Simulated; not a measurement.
# YbP2Ni2, r2SCAN: a self-consistent calculation at fixed positions

Program: an electronic-structure code (development build), plane waves with its own PAW datasets. The cell is a slab in vacuum. It was generated, and needn't be a real material.

## Input

Lengths are in Å, energies in eV and positions fractional. Keys for the starting density, mixing and convergence are left out.

```yaml
crystal:
  lattice:
    - [3.693428, 0.0, 0.0]
    - [1.677868, 4.942025, 0.0]
    - [0.0, 0.0, 20.03695708]
  atoms:
    - { symbol: Yb, position: [0.911105, 0.203121, 0.52956414] }
    - { symbol: P, position: [0.318565, 0.249637, 0.42421611] }
    - { symbol: P, position: [0.571253, 0.815471, 0.47919911] }
    - { symbol: Ni, position: [0.224384, 0.657386, 0.48459064] }
    - { symbol: Ni, position: [0.657728, 0.784831, 0.57578389] }
kpoints:
  mp_grid: { grid: [5, 4, 1], shift: [0.0, 0.5, 0.0] }
magnetization:
  spin_polarized: false
scf:
  occupations: { method: cold, width: 0.1485 }
  lower_state_search: standard
hamiltonian:
  pseudopotentials: { kind: paw }
  xc: r2scan
efield:
  axis: 3
  dipole_correction: true
  amplitude: -0.167
basis:
  ecutwfc: 500
```

## Result

- Free energy: -27012.4060 eV per cell, -5402.4812 eV per atom (its zero depends on the PAW datasets)
- Energy extrapolated to zero smearing: -27012.4529 eV per cell
- Valence electrons: 70
- k-points at the start of the run: 10
- Spin: not polarised

Electrons near each atom are the smooth valence density's integral over a sphere (radii in Å: Yb 1.40, P 1.39, Ni 1.38). The spheres may overlap, only waves up to 11 Å⁻¹ are summed, and the values aren't ionic charges.

| Atom | Electrons |
|---|---|
| Yb 1 | 22.15 |
| P 2 | 4.32 |
| P 3 | 6.60 |
| Ni 4 | 18.52 |
| Ni 5 | 17.78 |

Long-wave Fourier components of the smooth valence density, as its integral over the cell times exp(-iG·r), in electrons:

| h k l | d, Å | Re | Im |
|---|---|---|---|
| 0 0 1 | 20.037 | -66.2 | 7.93 |
| 0 0 2 | 10.018 | 55.7 | -14.3 |
| 0 0 3 | 6.679 | -41.5 | 17.8 |
| 0 0 4 | 5.009 | 26.7 | -18.1 |
| 0 1 0 | 4.942 | 2.01 | 9.44 |
| 0 1 1 | 4.798 | -4.98 | -4.95 |
| 0 1 -1 | 4.798 | 2.00 | -11.7 |
| 0 1 2 | 4.432 | 5.11 | -0.98 |
| 0 1 -2 | 4.432 | -4.97 | 11.4 |
| 0 0 5 | 4.007 | -14.2 | 15.1 |
| 0 1 3 | 3.973 | -1.57 | 7.22 |
| 0 1 -3 | 3.973 | 5.30 | -9.12 |
| 0 1 4 | 3.518 | -5.22 | -12.5 |
| 0 1 -4 | 3.518 | -2.44 | 5.78 |

This state isn't known to be the ground state.
